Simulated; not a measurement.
# Ag8S4, r2SCAN: a self-consistent calculation at fixed positions

Program: an electronic-structure code (development build), plane waves with its own PAW datasets. The cell is a crystal's, with a point defect. It was generated, and needn't be a real material. It carries a charge of +1 e.

## Input

Lengths are in Å, energies in eV and positions fractional. Keys for the starting density, mixing and convergence are left out.

```yaml
crystal:
  lattice:
    - [4.200832, 0.10689, -0.005992]
    - [0.150249, 5.829271, -0.001182]
    - [-0.556615, -0.015502, 8.030988]
  atoms:
    - { symbol: Ag, position: [0.775984, 0.998857, 0.300349] }
    - { symbol: Ag, position: [0.755948, 0.544684, 0.235257] }
    - { symbol: Ag, position: [0.267653, 0.023436, 0.700081] }
    - { symbol: Ag, position: [0.201641, 0.436919, 0.805016] }
    - { symbol: Ag, position: [0.303267, 0.234493, 0.425498] }
    - { symbol: S, position: [0.209358, 0.779553, 0.045678] }
    - { symbol: Ag, position: [0.736357, 0.728329, 0.542075] }
    - { symbol: Ag, position: [0.723753, 0.234012, 0.910335] }
    - { symbol: Ag, position: [0.210775, 0.246905, 0.091637] }
    - { symbol: S, position: [0.228066, 0.791448, 0.378354] }
    - { symbol: S, position: [0.837097, 0.740153, 0.898073] }
    - { symbol: S, position: [0.708348, 0.224454, 0.608031] }
kpoints:
  mp_grid: { grid: [4, 3, 3], shift: [0.5, 0.5, 0.0] }
magnetization:
  spin_polarized: false
scf:
  occupations: { method: fermi_dirac }
  lower_state_search: "off"
hamiltonian:
  pseudopotentials: { kind: paw }
  xc: r2scan
total_charge: 1
basis:
  ecutwfc: 500
```

## Result

- Free energy: -64463.9970 eV per cell, -5371.9997 eV per atom (its zero depends on the PAW datasets)
- Energy extrapolated to zero smearing: -64463.9343 eV per cell
- Valence electrons: 175
- k-points at the start of the run: 18
- Spin: not polarised

Electrons near each atom are the smooth valence density's integral over a sphere (radii in Å: Ag 1.40, S 1.32). The spheres may overlap, only waves up to 11 Å⁻¹ are summed, and the values aren't ionic charges.

| Atom | Electrons |
|---|---|
| Ag 1 | 18.32 |
| Ag 2 | 18.00 |
| Ag 3 | 18.20 |
| Ag 4 | 18.28 |
| Ag 5 | 18.37 |
| S 6 | 5.55 |
| Ag 7 | 18.14 |
| Ag 8 | 18.33 |
| Ag 9 | 18.24 |
| S 10 | 5.51 |
| S 11 | 5.61 |
| S 12 | 5.61 |

Long-wave Fourier components of the smooth valence density, as the integral over the cell of the density times exp(-iG·r), in electrons:

| h k l | d, Å | Re | Im |
|---|---|---|---|
| 0 0 1 | 8.030 | -5.05 | -3.23 |
| 0 1 0 | 5.824 | 5.72 | -28.6 |
| 0 1 -1 | 4.715 | -19.9 | -21.1 |
| 0 1 1 | 4.714 | -9.44 | -21.1 |
| 1 0 0 | 4.186 | 3.33 | 1.12 |
| 0 0 2 | 4.015 | -10.8 | 12.8 |
| 1 0 -1 | 3.824 | -11.7 | -4.14 |
| 1 0 1 | 3.609 | 31.8 | -7.29 |
| 1 1 0 | 3.485 | -35.2 | 0.54 |
| 1 -1 0 | 3.320 | 26.6 | -8.56 |
| 0 1 -2 | 3.306 | -11.8 | -0.30 |
| 0 1 2 | 3.305 | 14.0 | -5.53 |
| 1 1 -1 | 3.268 | 18.6 | -1.57 |
| 1 -1 -1 | 3.130 | -19.7 | 26.4 |

This state isn't known to be the ground state.
